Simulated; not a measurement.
# Ge4Rh4Lu4, PBE: a self-consistent calculation at fixed positions

Program: an electronic-structure code (development build), plane waves with its own PAW datasets. The cell matches entry 1521569 of the Crystallography Open Database, at 1.030 times its volume per atom.

## Input

Lengths are in Å, energies in eV and positions fractional. Keys for the starting density, mixing and convergence are left out.

```yaml
crystal:
  lattice:
    - [6.801731, 0.0, 0.0]
    - [0.0, 4.257141, 0.0]
    - [0.0, 0.0, 7.566118]
  atoms:
    - { symbol: Ge, position: [0.788, 0.25, 0.607] }
    - { symbol: Ge, position: [0.712, 0.75, 0.107] }
    - { symbol: Ge, position: [0.288, 0.25, 0.893] }
    - { symbol: Ge, position: [0.212, 0.75, 0.393] }
    - { symbol: Rh, position: [0.155, 0.25, 0.561] }
    - { symbol: Rh, position: [0.345, 0.75, 0.061] }
    - { symbol: Rh, position: [0.655, 0.25, 0.939] }
    - { symbol: Rh, position: [0.845, 0.75, 0.439] }
    - { symbol: Lu, position: [0.506, 0.25, 0.301] }
    - { symbol: Lu, position: [0.994, 0.75, 0.801] }
    - { symbol: Lu, position: [0.006, 0.25, 0.199] }
    - { symbol: Lu, position: [0.494, 0.75, 0.699] }
kpoints:
  mp_grid: { grid: [3, 4, 3], shift: [0.5, 0.5, 0.5] }
magnetization:
  spin_polarized: false
scf:
  occupations: { method: fermi_dirac }
  lower_state_search: "off"
hamiltonian:
  pseudopotentials: { kind: paw }
  xc: pbe
basis:
  ecutwfc: 420
```

## Result

- Free energy: -101732.7115 eV per cell, -8477.7260 eV per atom (its zero depends on the PAW datasets)
- Energy extrapolated to zero smearing: -101732.6249 eV per cell
- Valence electrons: 224
- k-points at the start of the run: 8
- Spin: not polarised

Electrons near each atom are the smooth valence density's integral over a sphere (radii in Å: Ge 1.40, Rh 1.40, Lu 1.40). The spheres may overlap, only waves up to 11 Å⁻¹ are summed, and the values aren't ionic charges.

| Atom | Electrons |
|---|---|
| Ge 1 | 13.25 |
| Ge 2 | 13.25 |
| Ge 3 | 13.25 |
| Ge 4 | 13.25 |
| Rh 5 | 16.41 |
| Rh 6 | 16.41 |
| Rh 7 | 16.41 |
| Rh 8 | 16.41 |
| Lu 9 | 22.89 |
| Lu 10 | 22.89 |
| Lu 11 | 22.89 |
| Lu 12 | 22.89 |

Long-wave Fourier components of the smooth valence density, as its integral over the cell times exp(-iG·r), in electrons:

| h k l | d, Å | Re | Im |
|---|---|---|---|
| 1 0 1 | 5.058 | -11.9 | 0.00 |
| 1 0 -1 | 5.058 | -11.9 | 0.00 |
| 0 0 2 | 3.783 | -15.8 | 0.00 |
| 0 1 1 | 3.710 | -27.1 | 0.00 |
| 0 1 -1 | 3.710 | 27.1 | 0.00 |
| 2 0 0 | 3.401 | 19.0 | 0.00 |
| 1 0 2 | 3.306 | 10.5 | 0.00 |
| 1 0 -2 | 3.306 | -10.5 | 0.00 |
| 1 1 1 | 3.257 | 3.56 | 0.00 |
| 1 1 -1 | 3.257 | 3.56 | 0.00 |
| 1 -1 1 | 3.257 | -3.56 | 0.00 |
| 1 -1 -1 | 3.257 | -3.56 | 0.00 |
| 2 0 1 | 3.102 | -0.99 | 0.00 |
| 2 0 -1 | 3.102 | 0.99 | 0.00 |

This state isn't known to be the ground state.
